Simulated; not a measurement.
# NdO, PBE +U with spin-orbit coupling: a self-consistent calculation at fixed positions

Program: an electronic-structure code (development build), plane waves with its own PAW datasets. The cell is a known structure type with other elements put in, at an estimated volume, with no exact symmetry. It was generated, and needn't be a real material.

## Input

Lengths are in Å, energies in eV and positions fractional. Keys for the starting density, mixing and convergence are left out.

```yaml
crystal:
  lattice:
    - [0.0, 2.61812904, 2.61812904]
    - [2.61812904, 0.0, 2.61812904]
    - [2.61812904, 2.61812904, 0.0]
  atoms:
    - { symbol: Nd, position: [0.003297094, 0.000340786, 0.999456688] }
    - { symbol: O, position: [0.519042358, 0.501491256, 0.48543875] }
kpoints:
  mp_grid: { grid: [6, 6, 6], shift: [0.0, 0.0, 0.0] }
magnetization:
  noncollinear: true
  spin_orbit: true
scf:
  occupations: { method: fermi_dirac, width: 0.026 }
hamiltonian:
  pseudopotentials: { kind: paw_fr }
  xc: pbe
  hubbard:
    projectors: all-electron-ortho-atomic
    sites: [{ species: Nd, l: f, u_eff: 4.36 }]
basis:
  ecutwfc: 420
```

## Result

- Free energy: -7905.4986 eV per cell, -3952.7493 eV per atom (its zero depends on the PAW datasets)
- Energy extrapolated to zero smearing: -7905.4956 eV per cell
- Valence electrons: 20
- k-points at the start of the run: 112
- Spin: spinor wavefunctions, with every site's spin moment under 0.01 μB

Electrons near each atom are the smooth valence density's integral over a sphere (radii in Å: Nd 1.40, O 0.95). The spheres may overlap, only waves up to 11 Å⁻¹ are summed, and the values aren't ionic charges.

| Atom | Electrons |
|---|---|
| Nd 1 | 11.61 |
| O 2 | 5.59 |

Eigenvalues of the Hubbard occupation matrices (spin and orbital together):

- Nd 1 4f: 0.00 0.00 0.01 0.01 0.01 0.01 0.01 0.01 0.01 0.01 0.80 0.80 0.97 0.97

Long-wave Fourier components of the smooth valence density, as its integral over the cell times exp(-iG·r), in electrons:

| h k l | d, Å | Re | Im |
|---|---|---|---|
| 0 0 1 | 3.023 | 2.21 | -0.39 |
| 0 1 0 | 3.023 | 2.18 | 0.03 |
| 1 0 0 | 3.023 | 2.22 | 0.40 |
| 1 1 1 | 3.023 | 2.19 | 0.04 |
| 0 1 1 | 2.618 | 9.63 | 0.34 |
| 1 0 1 | 2.618 | 9.64 | -0.21 |
| 1 1 0 | 2.618 | 9.61 | -0.66 |
| 0 1 -1 | 1.851 | 5.26 | -0.28 |
| 1 0 -1 | 1.851 | 5.20 | -0.62 |
| 1 1 2 | 1.851 | 5.25 | 0.10 |
| 1 2 1 | 1.851 | 5.27 | -0.18 |
| 1 -1 0 | 1.851 | 5.25 | -0.34 |
| 2 1 1 | 1.851 | 5.22 | -0.52 |
| 0 1 2 | 1.579 | -0.48 | -0.33 |

A later search on this cell and these settings reached a state 1131 meV per atom lower, so the state above isn't the ground state. An open f shell has many self-consistent states, and a run often ends in a higher one.
